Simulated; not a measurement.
# C2Cl2O4Rb2, PBE: a self-consistent calculation at fixed positions

Program: an electronic-structure code (development build), plane waves with its own PAW datasets. The cell is a known structure type with other elements put in, at an estimated volume. It was generated, and needn't be a real material.

## Input

Lengths are in Å, energies in eV and positions fractional. Keys for the starting density, mixing and convergence are left out.

```yaml
crystal:
  lattice:
    - [3.140256, 3.103415, 0.0]
    - [3.140256, -3.103415, 0.0]
    - [0.90819, 0.0, -9.917935]
  atoms:
    - { symbol: C, position: [0.633, 0.367, 0.5] }
    - { symbol: C, position: [0.367, 0.633, 0.5] }
    - { symbol: Cl, position: [0.273, 0.273, 0.8811] }
    - { symbol: Cl, position: [0.727, 0.727, 0.1189] }
    - { symbol: O, position: [0.788, 0.328, 0.6109] }
    - { symbol: O, position: [0.672, 0.212, 0.3891] }
    - { symbol: O, position: [0.212, 0.672, 0.3891] }
    - { symbol: O, position: [0.328, 0.788, 0.6109] }
    - { symbol: Rb, position: [0.7732, 0.7732, 0.777] }
    - { symbol: Rb, position: [0.2268, 0.2268, 0.223] }
kpoints:
  mp_grid: { grid: [4, 4, 2], shift: [0.0, 0.0, 0.5] }
magnetization:
  spin_polarized: false
scf:
  occupations: { method: fermi_dirac }
  lower_state_search: "off"
hamiltonian:
  pseudopotentials: { kind: paw }
  xc: pbe
basis:
  ecutwfc: 420
```

## Result

- Free energy: -11465.3804 eV per cell, -1146.5380 eV per atom (its zero depends on the PAW datasets)
- Energy extrapolated to zero smearing: -11465.1808 eV per cell
- Valence electrons: 64
- k-points at the start of the run: 10
- Spin: not polarised

Electrons near each atom are the smooth valence density's integral over a sphere (radii in Å: C 1.06, Cl 1.28, O 0.95, Rb 1.40). The spheres may overlap, only waves up to 11 Å⁻¹ are summed, and the values aren't ionic charges.

| Atom | Electrons |
|---|---|
| C 1 | 4.83 |
| C 2 | 4.83 |
| Cl 3 | 6.05 |
| Cl 4 | 6.05 |
| O 5 | 5.74 |
| O 6 | 5.74 |
| O 7 | 5.74 |
| O 8 | 5.74 |
| Rb 9 | 7.50 |
| Rb 10 | 7.50 |

Long-wave Fourier components of the smooth valence density, as its integral over the cell times exp(-iG·r), in electrons:

| h k l | d, Å | Re | Im |
|---|---|---|---|
| 0 0 1 | 9.918 | -12.9 | 0.00 |
| 0 0 2 | 4.959 | -1.61 | 0.00 |
| 0 1 0 | 4.406 | -5.98 | 0.00 |
| 1 0 0 | 4.406 | -5.98 | 0.00 |
| 0 1 1 | 4.126 | -0.52 | 0.00 |
| 1 0 1 | 4.126 | -0.52 | 0.00 |
| 0 1 -1 | 3.934 | 9.67 | 0.00 |
| 1 0 -1 | 3.934 | 9.67 | 0.00 |
| 0 1 2 | 3.404 | 0.82 | 0.00 |
| 1 0 2 | 3.404 | 0.82 | 0.00 |
| 0 0 3 | 3.306 | -4.65 | 0.00 |
| 0 1 -2 | 3.193 | -9.97 | 0.00 |
| 1 0 -2 | 3.193 | -9.97 | 0.00 |
| 1 1 0 | 3.127 | 2.35 | 0.00 |

This state isn't known to be the ground state.
